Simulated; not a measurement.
# Ca2Mn2Bi4, a composed functional: a self-consistent calculation at fixed positions

Program: an electronic-structure code (development build), plane waves with its own PAW datasets. The cell is strained, with displaced atoms. It was generated, and needn't be a real material.

## Input

Lengths are in Å, energies in eV and positions fractional. Keys for the starting density, mixing and convergence are left out.

```yaml
crystal:
  lattice:
    - [4.564631, 0.019236, 0.026984]
    - [0.019236, 4.560493, -0.042366]
    - [0.066441, -0.104314, 11.202337]
  atoms:
    - { symbol: Ca, position: [0.992301, 0.515754, 0.721582] }
    - { symbol: Ca, position: [0.533536, 0.016789, 0.262622] }
    - { symbol: Mn, position: [0.951936, 0.962254, 0.013999] }
    - { symbol: Mn, position: [0.55118, 0.482157, 0.008514] }
    - { symbol: Bi, position: [0.979048, 0.973487, 0.504303] }
    - { symbol: Bi, position: [0.509843, 0.460334, 0.525164] }
    - { symbol: Bi, position: [0.018535, 0.487953, 0.154787] }
    - { symbol: Bi, position: [0.559479, 0.97968, 0.832472] }
kpoints:
  mp_grid: { grid: [4, 4, 2], shift: [0.5, 0.0, 0.0] }
magnetization:
  spin_polarized: false
scf:
  occupations: { method: fermi_dirac, width: 0.015 }
  lower_state_search: "off"
hamiltonian:
  pseudopotentials: { kind: paw }
  xc: { exchange: slater, correlation: lda }
basis:
  ecutwfc: 420
```

## Result

- Free energy: -59569.2739 eV per cell, -7446.1592 eV per atom (its zero depends on the PAW datasets)
- Energy extrapolated to zero smearing: -59569.2687 eV per cell
- Valence electrons: 110
- k-points at the start of the run: 16
- Spin: not polarised

Electrons near each atom are the smooth valence density's integral over a sphere (radii in Å: Ca 1.40, Mn 1.40, Bi 1.40). The spheres may overlap, only waves up to 11 Å⁻¹ are summed, and the values aren't ionic charges.

| Atom | Electrons |
|---|---|
| Ca 1 | 8.45 |
| Ca 2 | 8.35 |
| Mn 3 | 14.14 |
| Mn 4 | 14.09 |
| Bi 5 | 12.88 |
| Bi 6 | 12.90 |
| Bi 7 | 12.98 |
| Bi 8 | 12.89 |

Long-wave Fourier components of the smooth valence density, as its integral over the cell times exp(-iG·r), in electrons:

| h k l | d, Å | Re | Im |
|---|---|---|---|
| 0 0 1 | 11.200 | 13.4 | 1.06 |
| 0 0 2 | 5.600 | 24.0 | -10.6 |
| 1 0 0 | 4.564 | 0.89 | 14.6 |
| 0 1 0 | 4.560 | -0.19 | 1.19 |
| 0 1 -1 | 4.251 | 2.16 | 0.24 |
| 1 0 1 | 4.245 | -2.57 | 1.26 |
| 1 0 -1 | 4.209 | 3.12 | 11.8 |
| 0 1 1 | 4.196 | -3.35 | 4.70 |
| 0 0 3 | 3.733 | -9.60 | -1.38 |
| 0 1 -2 | 3.569 | 0.27 | -20.9 |
| 1 0 2 | 3.559 | -1.25 | -11.7 |
| 1 0 -2 | 3.518 | 4.26 | 23.2 |
| 0 1 2 | 3.504 | -2.96 | 21.5 |
| 1 1 0 | 3.240 | 8.13 | 12.1 |

This state isn't known to be the ground state.
